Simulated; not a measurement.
# Sb3Lu, HSE06: a self-consistent calculation at fixed positions

Program: an electronic-structure code (development build), plane waves with its own PAW datasets. The cell is a known structure type with other elements put in, at an estimated volume, with no exact symmetry. It was generated, and needn't be a real material.

## Input

Lengths are in Å, energies in eV and positions fractional. Keys for the starting density, mixing and convergence are left out.

```yaml
crystal:
  lattice:
    - [4.35370862, -0.02528085, -0.01197816]
    - [-0.02528085, 4.412093, 0.0269553]
    - [-0.01197816, 0.0269553, 4.37513942]
  atoms:
    - { symbol: Sb, position: [0.056719, 0.533289, 0.452129] }
    - { symbol: Sb, position: [0.409027, 0.005575, 0.497742] }
    - { symbol: Sb, position: [0.457554, 0.438002, 0.998007] }
    - { symbol: Lu, position: [0.013932, 0.979066, 0.982492] }
kpoints:
  mp_grid: { grid: [3, 3, 3], shift: [0, 0, 0] }
magnetization:
  spin_polarized: false
scf:
  occupations: { method: fermi_dirac, width: 0.0509 }
hamiltonian:
  pseudopotentials: { kind: paw }
  xc: hse06
basis:
  ecutwfc: 420
```

## Result

The hybrid ran on the mesh above. Its free energy and density were then corrected to a 4×4×4 mesh, by adding the change that a PBE run showed between the two meshes.

- Free energy: -34195.9148 eV per cell, -8548.9787 eV per atom (its zero depends on the PAW datasets)
- Valence electrons: 70
- k-points at the start of the run: 14
- Spin: not polarised

Electrons near each atom are the smooth valence density's integral over a sphere (radii in Å: Sb 1.40, Lu 1.40). The spheres may overlap, only waves up to 11 Å⁻¹ are summed, and the values aren't ionic charges.

| Atom | Electrons |
|---|---|
| Sb 1 | 13.49 |
| Sb 2 | 13.51 |
| Sb 3 | 13.41 |
| Lu 4 | 23.19 |

Long-wave Fourier components of the smooth valence density, as its integral over the cell times exp(-iG·r), in electrons:

| h k l | d, Å | Re | Im |
|---|---|---|---|
| 0 1 0 | 4.412 | 10.0 | 0.35 |
| 0 0 1 | 4.375 | 9.47 | -1.14 |
| 1 0 0 | 4.353 | 10.5 | -14.9 |
| 0 1 1 | 3.126 | 8.53 | 1.62 |
| 1 -1 0 | 3.117 | 9.64 | -8.92 |
| 1 0 -1 | 3.094 | 8.78 | 4.57 |
| 0 1 -1 | 3.088 | 7.76 | -6.97 |
| 1 1 0 | 3.081 | 9.07 | 6.43 |
| 1 0 1 | 3.078 | 7.21 | 3.29 |
| 1 -1 -1 | 2.554 | 35.5 | -5.13 |
| 1 1 1 | 2.525 | 34.9 | 9.00 |
| 1 -1 1 | 2.523 | 36.5 | 3.02 |
| 1 1 -1 | 2.514 | 32.6 | 1.52 |
| 0 2 0 | 2.206 | 30.5 | 5.04 |

This state isn't known to be the ground state.
